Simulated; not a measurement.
# BaTiO3, r2SCAN: a self-consistent calculation at fixed positions

Program: an electronic-structure code (development build), plane waves with its own PAW datasets. The cell matches entry 9014668 of the Crystallography Open Database, at 1.017 times its volume per atom.

## Input

Lengths are in Å, energies in eV and positions fractional. Keys for the starting density, mixing and convergence are left out.

```yaml
crystal:
  lattice:
    - [4.02140214, 0.0, 0.0]
    - [0.0, 4.02140214, 0.0]
    - [0.0, 0.0, 4.0449344]
  atoms:
    - { symbol: Ba, position: [0.0, 0.0, 0.0] }
    - { symbol: Ti, position: [0.5, 0.5, 0.5021] }
    - { symbol: O, position: [0.5, 0.5, 0.9847] }
    - { symbol: O, position: [0.5, 0.0, 0.513] }
    - { symbol: O, position: [0.0, 0.5, 0.513] }
kpoints:
  mp_grid: { grid: [5, 5, 5], shift: [0.5, 0.5, 0.0] }
magnetization:
  spin_polarized: false
scf:
  occupations: { method: fermi_dirac }
  lower_state_search: "off"
hamiltonian:
  pseudopotentials: { kind: paw }
  xc: r2scan
basis:
  ecutwfc: 500
```

## Result

- Free energy: -10183.7212 eV per cell, -2036.7442 eV per atom (its zero depends on the PAW datasets)
- Energy extrapolated to zero smearing: -10183.7212 eV per cell
- Valence electrons: 40
- k-points at the start of the run: 18
- Spin: not polarised

Electrons near each atom are the smooth valence density's integral over a sphere (radii in Å: Ba 1.40, Ti 1.40, O 0.95). The spheres may overlap, only waves up to 11 Å⁻¹ are summed, and the values aren't ionic charges.

| Atom | Electrons |
|---|---|
| Ba 1 | 7.43 |
| Ti 2 | 11.54 |
| O 3 | 5.73 |
| O 4 | 5.73 |
| O 5 | 5.73 |

Long-wave Fourier components of the smooth valence density, as its integral over the cell times exp(-iG·r), in electrons:

| h k l | d, Å | Re | Im |
|---|---|---|---|
| 0 0 1 | 4.045 | -8.51 | 1.49 |
| 0 1 0 | 4.021 | -8.52 | 0.00 |
| 1 0 0 | 4.021 | -8.52 | 0.00 |
| 0 1 1 | 2.852 | 5.55 | -0.53 |
| 0 1 -1 | 2.852 | 5.55 | 0.53 |
| 1 0 1 | 2.852 | 5.55 | -0.53 |
| 1 0 -1 | 2.852 | 5.55 | 0.53 |
| 1 1 0 | 2.844 | 5.50 | 0.00 |
| 1 -1 0 | 2.844 | 5.50 | 0.00 |
| 1 1 1 | 2.326 | 7.15 | -0.16 |
| 1 1 -1 | 2.326 | 7.15 | 0.16 |
| 1 -1 1 | 2.326 | 7.15 | -0.16 |
| 1 -1 -1 | 2.326 | 7.15 | 0.16 |
| 0 0 2 | 2.022 | 15.0 | -0.53 |

This state isn't known to be the ground state.
